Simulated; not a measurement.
# Sr2MoMgO6, r2SCAN: a self-consistent calculation at fixed positions

Program: an electronic-structure code (development build), plane waves with its own PAW datasets. The cell is strained, with displaced atoms. It was generated, and needn't be a real material.

## Input

Lengths are in Å, energies in eV and positions fractional. Keys for the starting density, mixing and convergence are left out.

```yaml
crystal:
  lattice:
    - [0.000582, 5.601242, -2.8e-05]
    - [5.601626, 0.00021, -0.000187]
    - [2.79931, 2.800101, -3.984307]
  atoms:
    - { symbol: Sr, position: [0.238988, 0.738447, 0.511809] }
    - { symbol: Sr, position: [0.749922, 0.222134, 0.505966] }
    - { symbol: Mo, position: [0.991351, 0.009534, 0.999559] }
    - { symbol: Mg, position: [0.493071, 0.527825, 0.978892] }
    - { symbol: O, position: [0.247709, 0.223002, 0.516619] }
    - { symbol: O, position: [0.733587, 0.763377, 0.472409] }
    - { symbol: O, position: [0.202445, 0.283995, 0.005592] }
    - { symbol: O, position: [0.792384, 0.747946, 0.965648] }
    - { symbol: O, position: [0.279581, 0.769991, 0.976797] }
    - { symbol: O, position: [0.731694, 0.18273, 0.008498] }
kpoints:
  mp_grid: { grid: [4, 4, 5], shift: [0.5, 0.5, 0.5] }
magnetization:
  spin_polarized: false
scf:
  occupations: { method: gaussian, width: 0.0932 }
  lower_state_search: "off"
hamiltonian:
  pseudopotentials: { kind: paw }
  xc: r2scan
basis:
  ecutwfc: 500
```

## Result

- Free energy: -17427.9766 eV per cell, -1742.7977 eV per atom (its zero depends on the PAW datasets)
- Energy extrapolated to zero smearing: -17427.9766 eV per cell
- Valence electrons: 80
- k-points at the start of the run: 40
- Spin: not polarised

Electrons near each atom are the smooth valence density's integral over a sphere (radii in Å: Sr 1.40, Mo 1.40, Mg 1.40, O 0.95). The spheres may overlap, only waves up to 11 Å⁻¹ are summed, and the values aren't ionic charges.

| Atom | Electrons |
|---|---|
| Sr 1 | 8.04 |
| Sr 2 | 8.04 |
| Mo 3 | 13.85 |
| Mg 4 | 10.09 |
| O 5 | 5.75 |
| O 6 | 5.79 |
| O 7 | 5.76 |
| O 8 | 5.76 |
| O 9 | 5.77 |
| O 10 | 5.86 |

Long-wave Fourier components of the smooth valence density, as its integral over the cell times exp(-iG·r), in electrons:

| h k l | d, Å | Re | Im |
|---|---|---|---|
| 0 1 0 | 4.583 | 5.78 | 1.67 |
| 1 0 0 | 4.583 | 3.31 | 0.16 |
| 1 0 1 | 4.582 | 4.95 | -0.58 |
| 0 1 1 | 4.582 | 0.34 | 0.30 |
| 0 0 1 | 3.984 | 15.4 | 2.84 |
| 1 1 1 | 3.961 | 14.7 | 1.60 |
| 1 -1 0 | 3.961 | 14.6 | 7.09 |
| 1 1 0 | 2.810 | 12.9 | 1.12 |
| 1 -1 1 | 2.809 | 13.3 | 4.49 |
| 1 -1 -1 | 2.809 | 12.6 | 3.48 |
| 1 1 2 | 2.808 | 13.5 | 0.74 |
| 0 2 1 | 2.801 | 15.0 | -1.44 |
| 2 0 1 | 2.801 | 14.2 | 3.00 |
| 0 1 -1 | 2.400 | 0.24 | 1.80 |

This state isn't known to be the ground state.
